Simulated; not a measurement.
# Lu2Cs2Br6, revPBE0: a self-consistent calculation at fixed positions

Program: an electronic-structure code (development build), plane waves with its own PAW datasets. The cell is a known structure type with other elements put in, at an estimated volume. It was generated, and needn't be a real material.

## Input

Lengths are in Å, energies in eV and positions fractional. Keys for the starting density, mixing and convergence are left out.

```yaml
crystal:
  lattice:
    - [3.852529, 6.672774, 0.0]
    - [-3.852529, 6.672774, 0.0]
    - [0.0, 0.0, 6.432757]
  atoms:
    - { symbol: Lu, position: [0.0, 0.0, 0.0] }
    - { symbol: Lu, position: [0.0, 0.0, 0.5] }
    - { symbol: Cs, position: [0.3333, 0.3334, 0.75] }
    - { symbol: Cs, position: [0.6666, 0.6667, 0.25] }
    - { symbol: Br, position: [0.16, 0.16, 0.25] }
    - { symbol: Br, position: [0.84, 0.32, 0.75] }
    - { symbol: Br, position: [0.68, 0.16, 0.25] }
    - { symbol: Br, position: [0.84, 0.84, 0.75] }
    - { symbol: Br, position: [0.16, 0.68, 0.25] }
    - { symbol: Br, position: [0.32, 0.84, 0.75] }
kpoints:
  mp_grid: { grid: [2, 2, 2], shift: [0, 0, 0] }
magnetization:
  spin_polarized: false
scf:
  occupations: { method: fermi_dirac }
hamiltonian:
  pseudopotentials: { kind: paw }
  xc: revpbe0
basis:
  ecutwfc: 420
```

## Result

The hybrid ran on the mesh above. Its free energy and density were then corrected to a 3×3×3 mesh, by adding the change that a revPBE run showed between the two meshes.

- Free energy: -57578.4451 eV per cell, -5757.8445 eV per atom (its zero depends on the PAW datasets)
- Valence electrons: 110
- k-points at the start of the run: 6
- Spin: not polarised

Electrons near each atom are the smooth valence density's integral over a sphere (radii in Å: Lu 1.40, Cs 1.40, Br 1.40). The spheres may overlap, only waves up to 11 Å⁻¹ are summed, and the values aren't ionic charges.

| Atom | Electrons |
|---|---|
| Lu 1 | 23.15 |
| Lu 2 | 23.15 |
| Cs 3 | 6.69 |
| Cs 4 | 6.69 |
| Br 5 | 6.23 |
| Br 6 | 6.23 |
| Br 7 | 6.23 |
| Br 8 | 6.23 |
| Br 9 | 6.23 |
| Br 10 | 6.23 |

Long-wave Fourier components of the smooth valence density, as its integral over the cell times exp(-iG·r), in electrons:

| h k l | d, Å | Re | Im |
|---|---|---|---|
| 0 1 0 | 6.673 | 46.2 | 0.00 |
| 1 0 0 | 6.673 | 46.2 | 0.00 |
| 1 1 0 | 6.673 | 46.2 | 0.00 |
| 0 1 1 | 4.631 | 1.67 | 0.00 |
| 0 1 -1 | 4.631 | -1.67 | 0.00 |
| 1 0 1 | 4.631 | 1.67 | 0.00 |
| 1 0 -1 | 4.631 | -1.67 | 0.00 |
| 1 1 1 | 4.631 | -1.67 | 0.00 |
| 1 1 -1 | 4.631 | 1.67 | 0.00 |
| 1 -1 0 | 3.853 | 39.8 | 0.01 |
| 1 2 0 | 3.853 | 39.8 | 0.00 |
| 2 1 0 | 3.853 | 39.8 | 0.00 |
| 0 2 0 | 3.336 | 22.8 | 0.00 |
| 2 0 0 | 3.336 | 22.8 | 0.00 |

This state isn't known to be the ground state.
